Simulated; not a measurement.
# Ho2Cu2As4, a composed functional +U: a self-consistent calculation at fixed positions

Program: an electronic-structure code (development build), plane waves with its own PAW datasets. The cell is a slab in vacuum. It was generated, and needn't be a real material.

## Input

Lengths are in Å, energies in eV and positions fractional. Keys for the starting density, mixing and convergence are left out.

```yaml
crystal:
  lattice:
    - [3.861404, 0.0, 0.0]
    - [-0.083839, -9.825653, 0.0]
    - [0.0, 0.0, 19.26293323]
  atoms:
    - { symbol: Ho, position: [0.262197, 0.219902, 0.55329505], spin: 4.0 }
    - { symbol: Ho, position: [0.718906, 0.755323, 0.45477241], spin: 4.0 }
    - { symbol: Cu, position: [0.718849, 0.496571, 0.55144412], spin: 1.0 }
    - { symbol: Cu, position: [0.208383, 0.502404, 0.45021129], spin: 1.0 }
    - { symbol: As, position: [0.775497, 0.012616, 0.55873802], spin: 0.0 }
    - { symbol: As, position: [0.272436, 0.001279, 0.44813755], spin: 0.0 }
    - { symbol: As, position: [0.765064, 0.327024, 0.44126198], spin: 0.0 }
    - { symbol: As, position: [0.332543, 0.658347, 0.55716597], spin: 0.0 }
kpoints:
  mp_grid: { grid: [5, 2, 1], shift: [0.5, 0.0, 0.0] }
magnetization:
  spin_polarized: true
scf:
  occupations: { method: fermi_dirac, width: 0.0394 }
hamiltonian:
  pseudopotentials: { kind: paw }
  xc: { exchange: r2scan, correlation: pbe }
  hubbard: { projectors: atomic, sites: [{ species: Ho, l: f, u_eff: 7.29 }] }
efield:
  axis: 3
  dipole_correction: true
  amplitude: 0.221
basis:
  ecutwfc: 500
```

## Result

- Free energy: -55376.3724 eV per cell, -6922.0466 eV per atom (its zero depends on the PAW datasets)
- Energy extrapolated to zero smearing: -55376.3574 eV per cell
- Valence electrons: 140
- k-points at the start of the run: 6
- Spin: collinear
- Total spin moment of the cell: about 8.8 μB

Electrons near each atom are the smooth valence density's integral over a sphere (radii in Å: Ho 1.40, Cu 1.40, As 1.40). The spheres may overlap, only waves up to 11 Å⁻¹ are summed, and the values aren't ionic charges. The spin moments are the program's own, from other spheres that don't overlap.

| Atom | Electrons | Spin moment, μB |
|---|---|---|
| Ho 1 | 18.68 | 4.10 |
| Ho 2 | 18.70 | 4.10 |
| Cu 3 | 18.53 | 0.01 |
| Cu 4 | 18.41 | 0.00 |
| As 5 | 13.95 | 0.01 |
| As 6 | 13.84 | 0.03 |
| As 7 | 13.92 | 0.01 |
| As 8 | 14.19 | 0.00 |

Long-wave Fourier components of the smooth valence density, as the integral over the cell of the density times exp(-iG·r), in electrons:

| h k l | d, Å | Re | Im |
|---|---|---|---|
| 0 0 1 | 19.263 | -131 | 1.58 |
| 0 1 0 | 9.826 | -18.3 | -1.68 |
| 0 0 2 | 9.632 | 105 | -2.61 |
| 0 1 1 | 8.753 | 20.7 | 2.30 |
| 0 1 -1 | 8.753 | 14.2 | 0.13 |
| 0 1 2 | 6.878 | -21.2 | -1.81 |
| 0 1 -2 | 6.878 | -8.47 | 1.89 |
| 0 0 3 | 6.421 | -69.1 | 2.72 |
| 0 1 3 | 5.375 | 19.9 | 0.35 |
| 0 1 -3 | 5.375 | 1.80 | -3.80 |
| 0 2 0 | 4.913 | 14.1 | -8.35 |
| 0 0 4 | 4.816 | 28.8 | -1.77 |
| 0 2 1 | 4.760 | -2.73 | 8.79 |
| 0 2 -1 | 4.760 | -23.6 | 6.82 |

This state isn't known to be the ground state. An open f shell has many self-consistent states, and a run often ends in a higher one.
